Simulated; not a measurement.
# Cd8Br4Se4, PBE: a self-consistent calculation at fixed positions

Program: an electronic-structure code (development build), plane waves with its own PAW datasets. The cell is a known structure type with other elements put in, then strained and with its atoms displaced. It was generated, and needn't be a real material.

## Input

Lengths are in Å, energies in eV and positions fractional. Keys for the starting density, mixing and convergence are left out.

```yaml
crystal:
  lattice:
    - [9.176798, 0.114226, -0.027235]
    - [4.471899, -9.477426, 0.061893]
    - [0.013945, 0.037908, -4.725577]
  atoms:
    - { symbol: Cd, position: [0.750676, 0.996694, 0.500877] }
    - { symbol: Cd, position: [0.266206, 0.990151, 0.536366] }
    - { symbol: Cd, position: [0.841255, 0.320681, 0.535724] }
    - { symbol: Cd, position: [0.13661, 0.706904, 0.543234] }
    - { symbol: Cd, position: [0.578593, 0.281047, 0.01919] }
    - { symbol: Cd, position: [0.425182, 0.717289, 0.979729] }
    - { symbol: Cd, position: [0.836281, 0.726664, 0.005385] }
    - { symbol: Cd, position: [0.157936, 0.263364, 0.961399] }
    - { symbol: Br, position: [0.734377, 0.499562, 0.005457] }
    - { symbol: Br, position: [0.260118, 0.51372, 0.984108] }
    - { symbol: Br, position: [0.505886, 0.996389, 0.02286] }
    - { symbol: Br, position: [0.988971, 0.006291, 0.980975] }
    - { symbol: Se, position: [0.601295, 0.271911, 0.484722] }
    - { symbol: Se, position: [0.394644, 0.732304, 0.49028] }
    - { symbol: Se, position: [0.8597, 0.741239, 0.489216] }
    - { symbol: Se, position: [0.127234, 0.250434, 0.490424] }
kpoints:
  mp_grid: { grid: [2, 2, 4], shift: [0.0, 0.0, 0.0] }
magnetization:
  spin_polarized: false
scf:
  occupations: { method: fermi_dirac }
  lower_state_search: "off"
hamiltonian:
  pseudopotentials: { kind: paw }
  xc: pbe
basis:
  ecutwfc: 420
```

## Result

- Free energy: -99045.4253 eV per cell, -6190.3391 eV per atom (its zero depends on the PAW datasets)
- Energy extrapolated to zero smearing: -99045.3161 eV per cell
- Valence electrons: 252
- k-points at the start of the run: 12
- Spin: not polarised

Electrons near each atom are the smooth valence density's integral over a sphere (radii in Å: Cd 1.40, Br 1.40, Se 1.40). The spheres may overlap, only waves up to 11 Å⁻¹ are summed, and the values aren't ionic charges.

| Atom | Electrons |
|---|---|
| Cd 1 | 18.73 |
| Cd 2 | 18.78 |
| Cd 3 | 18.83 |
| Cd 4 | 18.80 |
| Cd 5 | 18.99 |
| Cd 6 | 18.95 |
| Cd 7 | 18.93 |
| Cd 8 | 18.93 |
| Br 9 | 6.11 |
| Br 10 | 6.08 |
| Br 11 | 6.03 |
| Br 12 | 6.02 |
| Se 13 | 15.42 |
| Se 14 | 15.39 |
| Se 15 | 15.43 |
| Se 16 | 15.43 |

Long-wave Fourier components of the smooth valence density, as its integral over the cell times exp(-iG·r), in electrons:

| h k l | d, Å | Re | Im |
|---|---|---|---|
| 0 1 0 | 9.531 | 8.20 | 2.99 |
| 1 0 0 | 8.348 | 2.37 | 3.57 |
| 1 1 0 | 8.189 | 8.68 | -3.45 |
| 1 -1 0 | 5.285 | -11.1 | -4.21 |
| 1 2 0 | 5.165 | -24.5 | 0.68 |
| 0 2 0 | 4.766 | -88.2 | 3.06 |
| 0 0 1 | 4.725 | -33.4 | 12.0 |
| 2 1 0 | 4.587 | -91.8 | -0.49 |
| 0 1 -1 | 4.260 | -25.8 | -2.15 |
| 0 1 1 | 4.207 | -27.7 | -0.82 |
| 2 0 0 | 4.174 | -31.9 | 1.12 |
| 1 0 1 | 4.133 | -15.3 | 6.82 |
| 1 1 -1 | 4.096 | -29.0 | -2.11 |
| 2 2 0 | 4.094 | -27.5 | 4.37 |

This state isn't known to be the ground state.
